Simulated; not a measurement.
# CuNiO2, r2SCANh: a self-consistent calculation at fixed positions

Program: an electronic-structure code (development build), plane waves with its own PAW datasets. The cell is a known structure type with other elements put in, then strained and with its atoms displaced. It was generated, and needn't be a real material.

## Input

Lengths are in Å, energies in eV and positions fractional. Keys for the starting density, mixing and convergence are left out.

```yaml
crystal:
  lattice:
    - [0.82266, -3.009308, 0.072691]
    - [5.093956, 2.88891, 0.01113]
    - [0.068071, -1.654888, 2.693927]
  atoms:
    - { symbol: Cu, position: [0.909377, 0.02155, 0.032619], spin: 1.0 }
    - { symbol: Ni, position: [0.534412, 0.493853, 0.468255], spin: -2.0 }
    - { symbol: O, position: [0.067604, 0.329318, 0.119979] }
    - { symbol: O, position: [0.87751, 0.670971, 0.926579] }
kpoints:
  mp_grid: { grid: [4, 2, 4], shift: [0, 0, 0] }
magnetization:
  spin_polarized: true
scf:
  occupations: { method: fermi_dirac }
hamiltonian:
  pseudopotentials: { kind: paw }
  xc: r2scanh
basis:
  ecutwfc: 500
```

## Result

The hybrid ran on the mesh above. Its free energy and density were then corrected to a 7×3×7 mesh, by adding the change that an r2SCAN run showed between the two meshes.

- Free energy: -13609.1161 eV per cell, -3402.2790 eV per atom (its zero depends on the PAW datasets)
- Valence electrons: 49
- k-points at the start of the run: 20
- Spin: collinear
- Total spin moment of the cell: about -1.0 μB

Electrons near each atom are the smooth valence density's integral over a sphere (radii in Å: Cu 1.40, Ni 1.38, O 0.95). The spheres may overlap, only waves up to 11 Å⁻¹ are summed, and the values aren't ionic charges. The spin moments are the program's own, from other spheres that don't overlap.

| Atom | Electrons | Spin moment, μB |
|---|---|---|
| Cu 1 | 18.96 | 0.13 |
| Ni 2 | 18.01 | -1.15 |
| O 3 | 5.78 | 0.05 |
| O 4 | 5.65 | 0.05 |

Long-wave Fourier components of the smooth valence density, as its integral over the cell times exp(-iG·r), in electrons:

| h k l | d, Å | Re | Im |
|---|---|---|---|
| 0 1 0 | 5.627 | -4.36 | -2.94 |
| 0 2 0 | 2.814 | 21.9 | -2.80 |
| 1 -1 1 | 2.694 | 4.79 | 7.46 |
| 0 0 1 | 2.658 | 7.70 | -6.29 |
| 1 0 1 | 2.640 | 28.2 | 4.70 |
| 1 0 0 | 2.618 | 5.82 | 11.1 |
| 0 1 -1 | 2.535 | 26.3 | -0.91 |
| 1 -1 0 | 2.518 | 22.8 | 5.69 |
| 0 1 1 | 2.291 | 16.8 | -0.54 |
| 1 -2 1 | 2.263 | 14.6 | 6.15 |
| 1 1 0 | 2.251 | 16.5 | 2.11 |
| 1 1 1 | 2.170 | -5.81 | 2.34 |
| 1 -2 0 | 2.073 | -8.19 | 10.9 |
| 0 2 -1 | 2.072 | -4.71 | -0.32 |

This state isn't known to be the ground state.
